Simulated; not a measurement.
# GdAs4Rh6, a composed functional +U: a self-consistent calculation at fixed positions

Program: an electronic-structure code (development build), plane waves with its own PAW datasets. The cell is a known structure type with other elements put in, then strained and with its atoms displaced. It was generated, and needn't be a real material.

## Input

Lengths are in Å, energies in eV and positions fractional. Keys for the starting density, mixing and convergence are left out.

```yaml
crystal:
  lattice:
    - [7.620837, 0.04321, 0.048041]
    - [-3.772998, 6.241258, -0.173363]
    - [0.025459, -0.091386, 3.75774]
  atoms:
    - { symbol: Gd, position: [0.993314, 0.031465, 0.981167] }
    - { symbol: As, position: [0.75056, 0.167116, 0.478336] }
    - { symbol: As, position: [0.400936, 0.18602, 0.496973] }
    - { symbol: As, position: [0.839234, 0.615487, 0.466642] }
    - { symbol: Rh, position: [0.549827, 0.483992, 0.975021] }
    - { symbol: Rh, position: [0.947836, 0.475005, 0.008529] }
    - { symbol: Rh, position: [0.546717, 0.081203, 0.073219] }
    - { symbol: As, position: [0.342875, 0.695946, 0.980338] }
    - { symbol: Rh, position: [0.211692, 0.862762, 0.539281] }
    - { symbol: Rh, position: [0.634871, 0.837735, 0.513739] }
    - { symbol: Rh, position: [0.197062, 0.390531, 0.479361] }
kpoints:
  mp_grid: { grid: [3, 3, 5], shift: [0.0, 0.5, 0.5] }
magnetization:
  spin_polarized: false
scf:
  occupations: { method: cold, width: 0.0386 }
hamiltonian:
  pseudopotentials: { kind: paw }
  xc:
    exchange: { pbe: { weight: 1.0, kappa: 0.639, mu: 0.1725 } }
    correlation: { pbe: { weight: 1.0, beta: 0.0306 } }
  hubbard:
    projectors: all-electron-ortho-atomic
    sites:
      - { species: Gd, l: f, u_eff: 2.5 }
      - { species: Rh, l: d, u_eff: 1.23 }
basis:
  ecutwfc: 420
```

## Result

- Free energy: -66953.2015 eV per cell, -6086.6547 eV per atom (its zero depends on the PAW datasets)
- Energy extrapolated to zero smearing: -66953.2019 eV per cell
- Valence electrons: 180
- k-points at the start of the run: 23
- Spin: not polarised

Electrons near each atom are the smooth valence density's integral over a sphere (radii in Å: Gd 1.40, As 1.40, Rh 1.40). The spheres may overlap, only waves up to 11 Å⁻¹ are summed, and the values aren't ionic charges.

| Atom | Electrons |
|---|---|
| Gd 1 | 15.96 |
| As 2 | 15.30 |
| As 3 | 15.00 |
| As 4 | 14.33 |
| Rh 5 | 16.21 |
| Rh 6 | 16.39 |
| Rh 7 | 17.08 |
| As 8 | 14.27 |
| Rh 9 | 16.76 |
| Rh 10 | 16.63 |
| Rh 11 | 16.23 |

Eigenvalues of the Hubbard occupation matrices (for one spin):

- Gd 1 4f: 0.01 0.01 0.01 0.91 0.95 0.96 0.99
- Rh 5 4d: 0.74 0.81 0.83 0.88 0.94
- Rh 6 4d: 0.75 0.83 0.84 0.88 0.93
- Rh 7 4d: 0.77 0.82 0.85 0.88 0.92
- Rh 9 4d: 0.80 0.83 0.84 0.87 0.91
- Rh 10 4d: 0.81 0.82 0.84 0.88 0.91
- Rh 11 4d: 0.81 0.84 0.85 0.86 0.90

Long-wave Fourier components of the smooth valence density, as its integral over the cell times exp(-iG·r), in electrons:

| h k l | d, Å | Re | Im |
|---|---|---|---|
| 1 0 0 | 6.544 | -11.7 | 2.66 |
| 1 -1 0 | 6.473 | -14.5 | -0.75 |
| 0 1 0 | 6.257 | 1.90 | -1.98 |
| 2 -1 0 | 3.810 | 1.07 | -1.92 |
| 0 0 1 | 3.754 | -11.1 | -3.05 |
| 1 1 0 | 3.678 | -6.81 | 2.95 |
| 1 -2 0 | 3.640 | -4.35 | 1.84 |
| 1 -1 1 | 3.300 | -2.94 | 11.8 |
| 0 1 -1 | 3.290 | -5.00 | 1.09 |
| 1 0 -1 | 3.276 | -6.04 | 0.12 |
| 2 0 0 | 3.272 | 2.55 | 0.28 |
| 1 0 1 | 3.237 | 5.78 | 3.60 |
| 2 -2 0 | 3.237 | -0.24 | 2.96 |
| 1 -1 -1 | 3.197 | -1.46 | -1.79 |

This state isn't known to be the ground state.
